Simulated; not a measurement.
# CdNi3N, PBEsol: a self-consistent calculation at fixed positions

Program: an electronic-structure code (development build), plane waves with its own PAW datasets. The cell is strained, with displaced atoms. It was generated, and needn't be a real material.

## Input

Lengths are in Å, energies in eV and positions fractional. Keys for the starting density, mixing and convergence are left out.

```yaml
crystal:
  lattice:
    - [3.867862, -0.024975, 0.021613]
    - [-0.024975, 3.79949, -0.045947]
    - [0.021613, -0.045947, 3.887116]
  atoms:
    - { symbol: Cd, position: [0.015432, 0.001698, 0.063315], spin: 0.0 }
    - { symbol: Ni, position: [0.942184, 0.494702, 0.541991], spin: 2.0 }
    - { symbol: Ni, position: [0.513639, 0.984235, 0.487302], spin: 2.0 }
    - { symbol: Ni, position: [0.466335, 0.46415, 0.004249], spin: 2.0 }
    - { symbol: "N", position: [0.508549, 0.537317, 0.488342], spin: 0.0 }
kpoints:
  mp_grid: { grid: [5, 5, 5], shift: [0.0, 0.5, 0.5] }
magnetization:
  spin_polarized: true
scf:
  occupations: { method: fermi_dirac }
hamiltonian:
  pseudopotentials: { kind: paw }
  xc: pbesol
basis:
  ecutwfc: 420
```

## Result

- Free energy: -25977.2218 eV per cell, -5195.4444 eV per atom (its zero depends on the PAW datasets)
- Energy extrapolated to zero smearing: -25977.1683 eV per cell
- Valence electrons: 79
- k-points at the start of the run: 63
- Spin: collinear, with every site's spin moment under 0.01 μB

Electrons near each atom are the smooth valence density's integral over a sphere (radii in Å: Cd 1.40, Ni 1.38, N 1.02). The spheres may overlap, only waves up to 11 Å⁻¹ are summed, and the values aren't ionic charges.

| Atom | Electrons |
|---|---|
| Cd 1 | 19.05 |
| Ni 2 | 18.35 |
| Ni 3 | 18.47 |
| Ni 4 | 18.07 |
| N 5 | 5.23 |

Long-wave Fourier components of the smooth valence density, as its integral over the cell times exp(-iG·r), in electrons:

| h k l | d, Å | Re | Im |
|---|---|---|---|
| 0 0 1 | 3.886 | -4.00 | -3.99 |
| 1 0 0 | 3.867 | -4.05 | 2.20 |
| 0 1 0 | 3.798 | -2.96 | -1.64 |
| 1 0 1 | 2.756 | 1.38 | -9.74 |
| 0 1 -1 | 2.749 | 1.37 | 4.10 |
| 1 -1 0 | 2.728 | 3.40 | -2.52 |
| 1 0 -1 | 2.726 | 4.64 | -9.54 |
| 1 1 0 | 2.693 | 2.10 | -1.94 |
| 0 1 1 | 2.685 | 1.53 | -13.2 |
| 1 -1 1 | 2.259 | 41.4 | -6.45 |
| 1 1 -1 | 2.223 | 38.2 | 15.2 |
| 1 -1 -1 | 2.207 | 39.0 | 6.42 |
| 1 1 1 | 2.204 | 39.5 | 2.64 |
| 0 0 2 | 1.943 | 37.2 | -10.1 |

This state isn't known to be the ground state.
